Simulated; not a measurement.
# F6KBe2Mo, PBE: a self-consistent calculation at fixed positions

Program: an electronic-structure code (development build), plane waves with its own PAW datasets. The cell is a known structure type with other elements put in, at an estimated volume. It was generated, and needn't be a real material.

## Input

Lengths are in Å, energies in eV and positions fractional. Keys for the starting density, mixing and convergence are left out.

```yaml
crystal:
  lattice:
    - [0.0, 4.123679, 4.123679]
    - [4.123679, 0.0, 4.123679]
    - [4.123679, 4.123679, 0.0]
  atoms:
    - { symbol: F, position: [0.773, 0.227, 0.227] }
    - { symbol: F, position: [0.227, 0.773, 0.227] }
    - { symbol: F, position: [0.227, 0.773, 0.773] }
    - { symbol: F, position: [0.773, 0.227, 0.773] }
    - { symbol: F, position: [0.227, 0.227, 0.773] }
    - { symbol: F, position: [0.773, 0.773, 0.227] }
    - { symbol: K, position: [0.5, 0.5, 0.5] }
    - { symbol: Be, position: [0.25, 0.25, 0.25] }
    - { symbol: Be, position: [0.75, 0.75, 0.75] }
    - { symbol: Mo, position: [0.0, 0.0, 0.0] }
kpoints:
  mp_grid: { grid: [4, 4, 4], shift: [0.0, 0.0, 0.0] }
magnetization:
  spin_polarized: false
scf:
  occupations: { method: fermi_dirac }
  lower_state_search: "off"
hamiltonian:
  pseudopotentials: { kind: paw }
  xc: pbe
basis:
  ecutwfc: 420
```

## Result

- Free energy: -11524.4577 eV per cell, -1152.4458 eV per atom (its zero depends on the PAW datasets)
- Energy extrapolated to zero smearing: -11524.3294 eV per cell
- Valence electrons: 69
- k-points at the start of the run: 8
- Spin: not polarised

Electrons near each atom are the smooth valence density's integral over a sphere (radii in Å: F 0.96, K 1.40, Be 1.31, Mo 1.40). The spheres may overlap, only waves up to 11 Å⁻¹ are summed, and the values aren't ionic charges.

| Atom | Electrons |
|---|---|
| F 1 | 6.76 |
| F 2 | 6.76 |
| F 3 | 6.76 |
| F 4 | 6.76 |
| F 5 | 6.76 |
| F 6 | 6.76 |
| K 7 | 8.21 |
| Be 8 | 1.08 |
| Be 9 | 1.08 |
| Mo 10 | 14.04 |

Long-wave Fourier components of the smooth valence density, as its integral over the cell times exp(-iG·r), in electrons:

| h k l | d, Å | Re | Im |
|---|---|---|---|
| 0 0 1 | 4.762 | 9.02 | 0.00 |
| 0 1 0 | 4.762 | 9.02 | 0.00 |
| 1 0 0 | 4.762 | 9.02 | 0.00 |
| 1 1 1 | 4.762 | 9.02 | 0.00 |
| 0 1 1 | 4.124 | 27.1 | 0.00 |
| 1 0 1 | 4.124 | 27.1 | 0.00 |
| 1 1 0 | 4.124 | 27.1 | 0.00 |
| 0 1 -1 | 2.916 | 3.20 | 0.00 |
| 1 0 -1 | 2.916 | 3.20 | 0.00 |
| 1 1 2 | 2.916 | 3.20 | 0.00 |
| 1 2 1 | 2.916 | 3.20 | 0.00 |
| 1 -1 0 | 2.916 | 3.20 | 0.00 |
| 2 1 1 | 2.916 | 3.20 | 0.00 |
| 0 1 2 | 2.487 | 0.68 | 0.00 |

This state isn't known to be the ground state.
